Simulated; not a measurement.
# Li3Cu, PBE: a self-consistent calculation at fixed positions

Program: an electronic-structure code (development build), plane waves with its own PAW datasets. The cell is a known structure type with other elements put in, then strained and with its atoms displaced. It was generated, and needn't be a real material.

## Input

Lengths are in Å, energies in eV and positions fractional. Keys for the starting density, mixing and convergence are left out.

```yaml
crystal:
  lattice:
    - [0.025434, 3.047708, 3.142473]
    - [3.133422, 0.015888, 3.15202]
    - [3.119285, 3.043118, 0.030024]
  atoms:
    - { symbol: Li, position: [0.198879, 0.29004, 0.255181] }
    - { symbol: Li, position: [0.781272, 0.744569, 0.734045] }
    - { symbol: Li, position: [0.456057, 0.517065, 0.484981] }
    - { symbol: Cu, position: [0.944733, 0.020431, 0.978863] }
kpoints:
  mp_grid: { grid: [5, 5, 5], shift: [0.5, 0.5, 0.0] }
magnetization:
  spin_polarized: false
scf:
  occupations: { method: fermi_dirac }
  lower_state_search: "off"
hamiltonian:
  pseudopotentials: { kind: paw }
  xc: pbe
basis:
  ecutwfc: 420
```

## Result

- Free energy: -7239.0784 eV per cell, -1809.7696 eV per atom (its zero depends on the PAW datasets)
- Energy extrapolated to zero smearing: -7239.0542 eV per cell
- Valence electrons: 28
- k-points at the start of the run: 63
- Spin: not polarised

Electrons near each atom are the smooth valence density's integral over a sphere (radii in Å: Li 1.40, Cu 1.40). The spheres may overlap, only waves up to 11 Å⁻¹ are summed, and the values aren't ionic charges.

| Atom | Electrons |
|---|---|
| Li 1 | 2.78 |
| Li 2 | 2.81 |
| Li 3 | 2.67 |
| Cu 4 | 18.32 |

Long-wave Fourier components of the smooth valence density, as its integral over the cell times exp(-iG·r), in electrons:

| h k l | d, Å | Re | Im |
|---|---|---|---|
| 1 1 1 | 3.599 | 12.5 | 4.90 |
| 0 1 0 | 3.575 | 12.9 | -1.72 |
| 1 0 0 | 3.561 | 13.8 | 4.85 |
| 0 0 1 | 3.554 | 13.2 | 1.88 |
| 1 1 0 | 3.132 | 12.6 | 3.71 |
| 0 1 1 | 3.113 | 13.0 | 0.33 |
| 1 0 1 | 3.037 | 11.1 | 7.07 |
| 1 2 1 | 2.222 | 16.6 | 2.58 |
| 1 0 -1 | 2.194 | 16.4 | 2.95 |
| 2 1 1 | 2.188 | 13.6 | 8.76 |
| 1 1 2 | 2.178 | 15.2 | 6.24 |
| 0 1 -1 | 2.173 | 16.2 | -3.87 |
| 1 -1 0 | 2.170 | 15.0 | 6.59 |
| 2 2 1 | 1.893 | 8.30 | 5.23 |

This state isn't known to be the ground state.
